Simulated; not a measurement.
# Cu6H6, a composed functional: a self-consistent calculation at fixed positions

Program: an electronic-structure code (development build), plane waves with its own PAW datasets. The cell is a slab in vacuum. It was generated, and needn't be a real material.

## Input

Lengths are in Å, energies in eV and positions fractional. Keys for the starting density, mixing and convergence are left out.

```yaml
crystal:
  lattice:
    - [2.824499, 0.0, 0.0]
    - [1.465023, -2.61018, 0.0]
    - [0.0, 0.0, 29.01946791]
  atoms:
    - { symbol: Cu, position: [0.361675, 0.341441, 0.39129869] }
    - { symbol: Cu, position: [0.366881, 0.356551, 0.5465316] }
    - { symbol: Cu, position: [0.376153, 0.305891, 0.70709318] }
    - { symbol: Cu, position: [0.717702, 0.689377, 0.30993658] }
    - { symbol: Cu, position: [0.673941, 0.680627, 0.47039899] }
    - { symbol: Cu, position: [0.691429, 0.642509, 0.62126946] }
    - { symbol: H, position: [0.377418, 0.282112, 0.29290682] }
    - { symbol: H, position: [0.221295, 0.341811, 0.45310887] }
    - { symbol: H, position: [0.288831, 0.291416, 0.61444609] }
    - { symbol: H, position: [0.748211, 0.664246, 0.36835833] }
    - { symbol: H, position: [0.61291, 0.688747, 0.53083071] }
    - { symbol: H, position: [0.630091, 0.732176, 0.68761333] }
kpoints:
  mp_grid: { grid: [7, 7, 1], shift: [0.5, 0.5, 0.0] }
magnetization:
  spin_polarized: false
scf:
  occupations: { method: fermi_dirac }
  lower_state_search: "off"
hamiltonian:
  pseudopotentials: { kind: paw }
  xc: { exchange: slater, correlation: lda }
efield:
  axis: 3
  dipole_correction: true
  amplitude: -0.21
basis:
  ecutwfc: 420
```

## Result

- Free energy: -39424.5058 eV per cell, -3285.3755 eV per atom (its zero depends on the PAW datasets)
- Energy extrapolated to zero smearing: -39424.4875 eV per cell
- Valence electrons: 120
- k-points at the start of the run: 25
- Spin: not polarised

Electrons near each atom are the smooth valence density's integral over a sphere (radii in Å: Cu 1.40, H 0.66). The spheres may overlap, only waves up to 11 Å⁻¹ are summed, and the values aren't ionic charges.

| Atom | Electrons |
|---|---|
| Cu 1 | 18.49 |
| Cu 2 | 18.67 |
| Cu 3 | 18.39 |
| Cu 4 | 18.57 |
| Cu 5 | 18.73 |
| Cu 6 | 18.70 |
| H 7 | 0.66 |
| H 8 | 0.73 |
| H 9 | 0.72 |
| H 10 | 0.70 |
| H 11 | 0.72 |
| H 12 | 0.66 |

Long-wave Fourier components of the smooth valence density, as the integral over the cell of the density times exp(-iG·r), in electrons:

| h k l | d, Å | Re | Im |
|---|---|---|---|
| 0 0 1 | 29.020 | -81.1 | 3.52 |
| 0 0 2 | 14.510 | 8.24 | -0.72 |
| 0 0 3 | 9.673 | 24.6 | -2.61 |
| 0 0 4 | 7.255 | -4.84 | -1.07 |
| 0 0 5 | 5.804 | -16.5 | 6.17 |
| 0 0 6 | 4.837 | 4.48 | -2.10 |
| 0 0 7 | 4.146 | 16.2 | -7.23 |
| 0 0 8 | 3.627 | -8.07 | 6.69 |
| 0 0 9 | 3.224 | -19.4 | 5.50 |
| 0 0 10 | 2.902 | 22.4 | -10.1 |
| 0 0 11 | 2.638 | 14.0 | -7.44 |
| 0 1 0 | 2.610 | -40.8 | 0.68 |
| 0 1 1 | 2.600 | 43.7 | -4.13 |
| 0 1 -1 | 2.600 | 15.3 | 0.16 |

This state isn't known to be the ground state.
